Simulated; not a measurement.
# ZrS2Na, a composed functional: a self-consistent calculation at fixed positions

Program: an electronic-structure code (development build), plane waves with its own PAW datasets. The cell is a known structure type with other elements put in, at an estimated volume. It was generated, and needn't be a real material.

## Input

Lengths are in Å, energies in eV and positions fractional. Keys for the starting density, mixing and convergence are left out.

```yaml
crystal:
  lattice:
    - [3.870922, 0.0, 0.0]
    - [-1.935461, 3.352321, 0.0]
    - [0.0, -2.234877, 6.407556]
  atoms:
    - { symbol: Zr, position: [0.0, 0.0, 0.0] }
    - { symbol: S, position: [0.259, 0.518, 0.777] }
    - { symbol: S, position: [0.741, 0.482, 0.223] }
    - { symbol: Na, position: [0.5, 0.0, 0.5] }
kpoints:
  mp_grid: { grid: [3, 4, 2], shift: [0, 0, 0] }
magnetization:
  spin_polarized: false
scf:
  occupations: { method: methfessel_paxton, width: 0.1569 }
hamiltonian:
  pseudopotentials: { kind: paw }
  xc: { exchange: pbesol, correlation: pbesol, exx: { coeff: 0.179 } }
basis:
  ecutwfc: 420
```

## Result

The hybrid ran on the mesh above. Its free energy and density were then corrected to a 5×6×3 mesh, by adding the change that a PBEsol run showed between the two meshes.

- Free energy: -7403.6064 eV per cell, -1850.9016 eV per atom (its zero depends on the PAW datasets)
- Valence electrons: 33
- k-points at the start of the run: 14
- Spin: not polarised

Electrons near each atom are the smooth valence density's integral over a sphere (radii in Å: Zr 1.40, S 1.32, Na 1.40). The spheres may overlap, only waves up to 11 Å⁻¹ are summed, and the values aren't ionic charges.

| Atom | Electrons |
|---|---|
| Zr 1 | 9.88 |
| S 2 | 5.42 |
| S 3 | 5.42 |
| Na 4 | 8.29 |

Long-wave Fourier components of the smooth valence density, as its integral over the cell times exp(-iG·r), in electrons:

| h k l | d, Å | Re | Im |
|---|---|---|---|
| 0 0 1 | 6.408 | 3.42 | 0.00 |
| 0 1 -1 | 3.303 | -0.78 | 0.00 |
| 1 0 0 | 3.303 | -0.78 | 0.00 |
| 1 -1 0 | 3.303 | -0.78 | 0.00 |
| 0 0 2 | 3.204 | 7.49 | 0.00 |
| 0 1 0 | 3.165 | 7.19 | 0.00 |
| 1 0 -1 | 3.165 | 7.20 | 0.00 |
| 1 -1 1 | 3.165 | 7.22 | 0.00 |
| 0 1 -2 | 2.749 | 16.0 | 0.00 |
| 1 0 1 | 2.749 | 16.0 | 0.00 |
| 1 -1 -1 | 2.749 | 16.0 | 0.00 |
| 0 1 1 | 2.527 | -2.54 | 0.00 |
| 1 0 -2 | 2.527 | -2.52 | 0.00 |
| 1 -1 2 | 2.527 | -2.50 | 0.00 |

This state isn't known to be the ground state.
